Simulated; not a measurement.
# Mn2Se2, PBE +U: a self-consistent calculation at fixed positions

Program: an electronic-structure code (development build), plane waves with its own PAW datasets. The cell is a known structure type with other elements put in, at an estimated volume. It was generated, and needn't be a real material.

## Input

Lengths are in Å, energies in eV and positions fractional. Keys for the starting density, mixing and convergence are left out.

```yaml
crystal:
  lattice:
    - [3.02335937, 3.02335937, 0.0]
    - [-3.02335937, 3.02335937, 0.0]
    - [0.0, 0.0, 6.04671874]
  atoms:
    - { symbol: Mn, position: [0.0, 0.0, 0.0], spin: 5.0 }
    - { symbol: Mn, position: [0.5, 0.5, 0.5], spin: -5.0 }
    - { symbol: Se, position: [0.5, 0.0, 0.25] }
    - { symbol: Se, position: [0.0, 0.5, 0.75] }
kpoints:
  mp_grid: { grid: [4, 4, 3], shift: [0.5, 0.5, 0.5] }
magnetization:
  spin_polarized: true
scf:
  occupations: { method: fermi_dirac, width: 0.0148 }
hamiltonian:
  pseudopotentials: { kind: paw }
  xc: pbe
  hubbard:
    projectors: all-electron-ortho-atomic
    sites: [{ species: Mn, l: d, u_eff: 4.94 }]
basis:
  ecutwfc: 420
```

## Result

- Free energy: -18735.8134 eV per cell, -4683.9533 eV per atom (its zero depends on the PAW datasets)
- Energy extrapolated to zero smearing: -18735.8134 eV per cell
- Valence electrons: 62
- k-points at the start of the run: 6
- Spin: collinear
- Total spin moment of the cell: about 0.0 μB

Electrons near each atom are the smooth valence density's integral over a sphere (radii in Å: Mn 1.40, Se 1.40). The spheres may overlap, only waves up to 11 Å⁻¹ are summed, and the values aren't ionic charges. The spin moments are the program's own, from other spheres that don't overlap.

| Atom | Electrons | Spin moment, μB |
|---|---|---|
| Mn 1 | 13.84 | 4.50 |
| Mn 2 | 13.84 | -4.50 |
| Se 3 | 15.14 | 0.00 |
| Se 4 | 15.14 | 0.00 |

Long-wave Fourier components of the smooth valence density, as its integral over the cell times exp(-iG·r), in electrons:

| h k l | d, Å | Re | Im |
|---|---|---|---|
| 0 1 1 | 3.491 | 22.2 | -24.0 |
| 0 1 -1 | 3.491 | 22.2 | 24.0 |
| 1 0 1 | 3.491 | 22.2 | 24.0 |
| 1 0 -1 | 3.491 | 22.2 | -24.0 |
| 0 0 2 | 3.023 | -1.30 | 0.00 |
| 1 1 0 | 3.023 | -1.30 | 0.00 |
| 1 -1 0 | 3.023 | -1.30 | 0.00 |
| 0 2 0 | 2.138 | 32.6 | 0.00 |
| 1 1 2 | 2.138 | 32.6 | 0.00 |
| 1 1 -2 | 2.138 | 32.6 | 0.00 |
| 1 -1 2 | 2.138 | 32.6 | 0.00 |
| 1 -1 -2 | 2.138 | 32.6 | 0.00 |
| 2 0 0 | 2.138 | 32.6 | 0.00 |
| 0 1 3 | 1.823 | 13.7 | 14.0 |

This state isn't known to be the ground state.
